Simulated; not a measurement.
# Pt2Fe2Se4, PBE with spin-orbit coupling: a self-consistent calculation at fixed positions

Program: an electronic-structure code (development build), plane waves with its own PAW datasets. The cell is a known structure type with other elements put in, then strained and with its atoms displaced. It was generated, and needn't be a real material.

## Input

Lengths are in Å, energies in eV and positions fractional. Keys for the starting density, mixing and convergence are left out.

```yaml
crystal:
  lattice:
    - [0.022208, 5.757902, 0.139301]
    - [5.70463, 0.022208, 0.057106]
    - [2.806451, 2.751091, -5.623676]
  atoms:
    - { symbol: Pt, position: [0.038028, 0.038646, 0.97461] }
    - { symbol: Pt, position: [0.720845, 0.236883, 0.513954] }
    - { symbol: Fe, position: [0.497021, 0.5025, 0.953852], spin: 4, spin_axis: [0.40906, 0.40099, -0.81968] }
    - { symbol: Fe, position: [0.221434, 0.730039, 0.524057], spin: 4, spin_axis: [0.40906, 0.40099, -0.81968] }
    - { symbol: Se, position: [0.397984, 0.416267, 0.751519] }
    - { symbol: Se, position: [0.540624, 0.12061, 0.262483] }
    - { symbol: Se, position: [0.880003, 0.855974, 0.769186] }
    - { symbol: Se, position: [0.182454, 0.654619, 0.197768] }
kpoints:
  mp_grid: { grid: [4, 4, 3], shift: [0.5, 0.5, 0.5] }
magnetization:
  noncollinear: true
  spin_orbit: true
scf:
  occupations: { method: fermi_dirac }
hamiltonian:
  pseudopotentials: { kind: paw_fr }
  xc: pbe
basis:
  ecutwfc: 420
```

## Result

- Free energy: -55951.6817 eV per cell, -6993.9602 eV per atom (its zero depends on the PAW datasets)
- Energy extrapolated to zero smearing: -55951.5665 eV per cell
- Valence electrons: 132
- k-points at the start of the run: 48
- Spin: spinor wavefunctions
- Total spin moment of the cell: about (-0.2, -0.3, 0.5) μB

Electrons near each atom are the smooth valence density's integral over a sphere (radii in Å: Pt 1.40, Fe 1.40, Se 1.40). The spheres may overlap, only waves up to 11 Å⁻¹ are summed, and the values aren't ionic charges. The spin moments are the program's own, under a smooth weight round each atom that overlaps its neighbours', so an atom can show some of a neighbour's spin and they needn't add up to the total.

| Atom | Electrons | Spin moment (x, y, z), μB |
|---|---|---|
| Pt 1 | 16.86 | 0.00, 0.00, 0.00 |
| Pt 2 | 16.76 | -0.01, 0.00, 0.02 |
| Fe 3 | 16.23 | 0.51, 0.98, -1.85 |
| Fe 4 | 15.45 | -0.71, -1.25, 2.33 |
| Se 5 | 15.85 | 0.02, 0.04, -0.07 |
| Se 6 | 14.99 | -0.01, 0.00, 0.01 |
| Se 7 | 15.13 | -0.01, -0.01, 0.02 |
| Se 8 | 15.04 | 0.00, 0.00, -0.01 |

Long-wave Fourier components of the smooth valence density, as its integral over the cell times exp(-iG·r), in electrons:

| h k l | d, Å | Re | Im |
|---|---|---|---|
| 0 0 1 | 5.716 | 4.74 | 10.7 |
| 1 0 0 | 5.242 | -8.42 | -10.8 |
| 0 1 0 | 5.144 | -1.14 | 1.42 |
| 0 1 1 | 5.064 | -3.81 | -4.46 |
| 1 0 1 | 5.042 | -2.99 | -2.76 |
| 1 1 1 | 4.065 | -1.47 | 3.81 |
| 1 -1 0 | 4.036 | 1.62 | -5.92 |
| 1 1 0 | 3.391 | 49.2 | 43.4 |
| 1 -1 -1 | 3.329 | 48.4 | -42.9 |
| 1 -1 1 | 3.267 | 41.7 | 48.7 |
| 1 0 -1 | 3.250 | 9.57 | -9.60 |
| 1 1 2 | 3.240 | 43.9 | -37.5 |
| 0 1 -1 | 3.198 | 0.60 | 8.60 |
| 0 1 2 | 3.140 | 7.11 | -1.30 |

This state isn't known to be the ground state.
